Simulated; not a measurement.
# Tl2Cl6, PBE: a self-consistent calculation at fixed positions

Program: an electronic-structure code (development build), plane waves with its own PAW datasets. The cell is a known structure type with other elements put in, at an estimated volume. It was generated, and needn't be a real material.

## Input

Lengths are in Å, energies in eV and positions fractional. Keys for the starting density, mixing and convergence are left out.

```yaml
crystal:
  lattice:
    - [3.307363, 5.728515, 0.0]
    - [-3.307363, 5.728515, 0.0]
    - [0.0, -3.81901, 6.077874]
  atoms:
    - { symbol: Tl, position: [0.1667, 0.1667, 0.5001] }
    - { symbol: Tl, position: [0.8333, 0.8333, 0.4999] }
    - { symbol: Cl, position: [0.422, 0.0785, 0.2415] }
    - { symbol: Cl, position: [0.741, 0.422, 0.2415] }
    - { symbol: Cl, position: [0.0785, 0.741, 0.2415] }
    - { symbol: Cl, position: [0.578, 0.9215, 0.7585] }
    - { symbol: Cl, position: [0.259, 0.578, 0.7585] }
    - { symbol: Cl, position: [0.9215, 0.259, 0.7585] }
kpoints:
  mp_grid: { grid: [4, 4, 3], shift: [0.0, 0.0, 0.5] }
magnetization:
  spin_polarized: false
scf:
  occupations: { method: fermi_dirac, width: 0.097 }
  lower_state_search: "off"
hamiltonian:
  pseudopotentials: { kind: paw }
  xc: pbe
basis:
  ecutwfc: 420
```

## Result

- Free energy: -29370.2629 eV per cell, -3671.2829 eV per atom (its zero depends on the PAW datasets)
- Energy extrapolated to zero smearing: -29370.2628 eV per cell
- Valence electrons: 68
- k-points at the start of the run: 26
- Spin: not polarised

Electrons near each atom are the smooth valence density's integral over a sphere (radii in Å: Tl 1.40, Cl 1.28). The spheres may overlap, only waves up to 11 Å⁻¹ are summed, and the values aren't ionic charges.

| Atom | Electrons |
|---|---|
| Tl 1 | 11.06 |
| Tl 2 | 11.06 |
| Cl 3 | 6.10 |
| Cl 4 | 6.10 |
| Cl 5 | 6.10 |
| Cl 6 | 6.10 |
| Cl 7 | 6.10 |
| Cl 8 | 6.10 |

Long-wave Fourier components of the smooth valence density, as the integral over the cell of the density times exp(-iG·r), in electrons:

| h k l | d, Å | Re | Im |
|---|---|---|---|
| 0 0 1 | 6.078 | -19.5 | 0.00 |
| 1 0 0 | 5.465 | 9.54 | 0.00 |
| 0 1 0 | 5.465 | 9.54 | 0.00 |
| 1 1 -1 | 5.465 | 9.54 | 0.00 |
| 1 0 -1 | 4.851 | -10.3 | 0.00 |
| 1 1 0 | 4.851 | -10.3 | 0.00 |
| 0 1 -1 | 4.851 | -10.3 | 0.00 |
| 0 1 1 | 3.567 | -7.44 | 0.00 |
| 1 0 1 | 3.567 | -7.44 | 0.00 |
| 1 1 -2 | 3.567 | -7.44 | 0.00 |
| 1 -1 0 | 3.307 | 3.25 | 0.00 |
| 2 1 -1 | 3.307 | 3.25 | 0.00 |
| 1 2 -1 | 3.307 | 3.25 | 0.00 |
| 0 1 -2 | 3.076 | 7.34 | 0.00 |

This state isn't known to be the ground state.
